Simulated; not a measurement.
# Ag4Ho2, PBE: a self-consistent calculation at fixed positions

Program: an electronic-structure code (development build), plane waves with its own PAW datasets. The cell is a known structure type with other elements put in, at an estimated volume. It was generated, and needn't be a real material.

## Input

Lengths are in Å, energies in eV and positions fractional. Keys for the starting density, mixing and convergence are left out.

```yaml
crystal:
  lattice:
    - [0.0, 7.8706404, 0.0]
    - [4.54411595, 0.0, 0.0]
    - [0.0, 0.0, 3.27728887]
  atoms:
    - { symbol: Ag, position: [0.33335, 0.99995, 0.5], spin: 0.0 }
    - { symbol: Ag, position: [0.83335, 0.49995, 0.5], spin: 0.0 }
    - { symbol: Ag, position: [0.16665, 0.49995, 0.5], spin: 0.0 }
    - { symbol: Ag, position: [0.66665, 0.99995, 0.5], spin: 0.0 }
    - { symbol: Ho, position: [0.0, 0.0, 0.0], spin: 4.0 }
    - { symbol: Ho, position: [0.5, 0.5, 0.0], spin: -4.0 }
kpoints:
  mp_grid: { grid: [3, 4, 6], shift: [0.0, 0.0, 0.5] }
magnetization:
  spin_polarized: true
scf:
  occupations: { method: gaussian, width: 0.0293 }
hamiltonian:
  pseudopotentials: { kind: paw }
  xc: pbe
basis:
  ecutwfc: 420
```

## Result

- Free energy: -53001.7774 eV per cell, -8833.6296 eV per atom (its zero depends on the PAW datasets)
- Energy extrapolated to zero smearing: -53001.7744 eV per cell
- Valence electrons: 118
- k-points at the start of the run: 36 (the crystal's symmetry wasn't imposed)
- Spin: collinear
- Total spin moment of the cell: about 0.0 μB

Electrons near each atom are the smooth valence density's integral over a sphere (radii in Å: Ag 1.40, Ho 1.40). The spheres may overlap, only waves up to 11 Å⁻¹ are summed, and the values aren't ionic charges. The spin moments are the program's own, from other spheres that don't overlap.

| Atom | Electrons | Spin moment, μB |
|---|---|---|
| Ag 1 | 18.31 | 0.00 |
| Ag 2 | 18.31 | 0.00 |
| Ag 3 | 18.31 | 0.00 |
| Ag 4 | 18.31 | 0.00 |
| Ho 5 | 18.94 | 3.55 |
| Ho 6 | 18.94 | -3.55 |

Long-wave Fourier components of the smooth valence density, as its integral over the cell times exp(-iG·r), in electrons:

| h k l | d, Å | Re | Im |
|---|---|---|---|
| 2 0 0 | 3.935 | 1.95 | 0.00 |
| 1 1 0 | 3.935 | 1.94 | -0.01 |
| 1 -1 0 | 3.935 | 1.94 | 0.01 |
| 0 0 1 | 3.277 | -25.1 | 0.00 |
| 2 0 1 | 2.518 | 45.4 | 0.00 |
| 2 0 -1 | 2.518 | 45.4 | 0.00 |
| 1 1 1 | 2.518 | 45.4 | 0.01 |
| 1 1 -1 | 2.518 | 45.4 | 0.01 |
| 1 -1 1 | 2.518 | 45.4 | -0.01 |
| 1 -1 -1 | 2.518 | 45.4 | -0.01 |
| 3 1 0 | 2.272 | 60.5 | 0.01 |
| 3 -1 0 | 2.272 | 60.5 | -0.01 |
| 0 2 0 | 2.272 | 60.5 | 0.02 |
| 4 0 0 | 1.968 | 2.05 | 0.00 |

This state isn't known to be the ground state. An open f shell has many self-consistent states, and a run often ends in a higher one.
